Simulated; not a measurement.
# AuF5Cu, PBEsol with spin-orbit coupling: a self-consistent calculation at fixed positions

Program: an electronic-structure code (development build), plane waves with its own PAW datasets. The cell is strained, with displaced atoms. It was generated, and needn't be a real material.

## Input

Lengths are in Å, energies in eV and positions fractional. Keys for the starting density, mixing and convergence are left out.

```yaml
crystal:
  lattice:
    - [5.386796, -0.073748, 0.049438]
    - [-0.035043, 4.92925, -0.013342]
    - [-0.503925, -1.108236, 3.438178]
  atoms:
    - { symbol: Au, position: [0.000257, 0.002121, 0.008116] }
    - { symbol: F, position: [0.142602, 0.261542, 0.802022] }
    - { symbol: F, position: [0.85492, 0.727426, 0.211459] }
    - { symbol: F, position: [0.499257, 0.492858, 0.50345] }
    - { symbol: F, position: [0.696941, 0.138365, 0.904515] }
    - { symbol: F, position: [0.30631, 0.846651, 0.112287] }
    - { symbol: Cu, position: [0.517172, 0.498998, 0.011273], spin: 1, spin_axis: [0.99986, -0.01369, 0.00918] }
kpoints:
  mp_grid: { grid: [4, 4, 5], shift: [0.0, 0.5, 0.0] }
magnetization:
  noncollinear: true
  spin_orbit: true
scf:
  occupations: { method: fermi_dirac }
hamiltonian:
  pseudopotentials: { kind: paw_fr }
  xc: pbesol
basis:
  ecutwfc: 420
```

## Result

- Free energy: -23629.4746 eV per cell, -3375.6392 eV per atom (its zero depends on the PAW datasets)
- Energy extrapolated to zero smearing: -23629.4338 eV per cell
- Valence electrons: 73
- k-points at the start of the run: 80
- Spin: spinor wavefunctions
- Total spin moment of the cell: about (0.1, 0.0, 0.0) μB

Electrons near each atom are the smooth valence density's integral over a sphere (radii in Å: Au 1.40, F 0.96, Cu 1.40). The spheres may overlap, only waves up to 11 Å⁻¹ are summed, and the values aren't ionic charges. The spin moments are the program's own, under a smooth weight round each atom that overlaps its neighbours', so an atom can show some of a neighbour's spin and they needn't add up to the total.

| Atom | Electrons | Spin moment (x, y, z), μB |
|---|---|---|
| Au 1 | 18.69 | 0.00, 0.00, 0.00 |
| F 2 | 6.72 | 0.00, 0.00, 0.00 |
| F 3 | 6.71 | 0.00, 0.00, 0.00 |
| F 4 | 6.74 | 0.01, 0.00, 0.00 |
| F 5 | 6.78 | 0.01, 0.00, 0.00 |
| F 6 | 6.74 | 0.00, 0.00, 0.00 |
| Cu 7 | 19.13 | 0.04, 0.00, -0.01 |

Long-wave Fourier components of the smooth valence density, as its integral over the cell times exp(-iG·r), in electrons:

| h k l | d, Å | Re | Im |
|---|---|---|---|
| 1 0 0 | 5.335 | -4.00 | 1.86 |
| 0 1 0 | 4.685 | -1.53 | -0.26 |
| 1 -1 0 | 3.635 | 31.7 | -1.43 |
| 0 0 1 | 3.440 | 34.3 | -2.22 |
| 1 1 0 | 3.416 | 30.0 | -1.63 |
| 0 1 -1 | 3.305 | -7.91 | -1.15 |
| 1 0 -1 | 3.092 | -0.30 | 1.09 |
| 1 1 -1 | 2.928 | 22.2 | -0.20 |
| 1 0 1 | 2.724 | 2.95 | 2.03 |
| 1 -1 1 | 2.704 | 4.51 | -1.23 |
| 2 0 0 | 2.667 | 18.6 | -2.79 |
| 0 1 1 | 2.435 | 18.7 | 0.25 |
| 2 -1 0 | 2.383 | 1.58 | 2.91 |
| 0 2 0 | 2.342 | 14.8 | -0.52 |

This state isn't known to be the ground state.
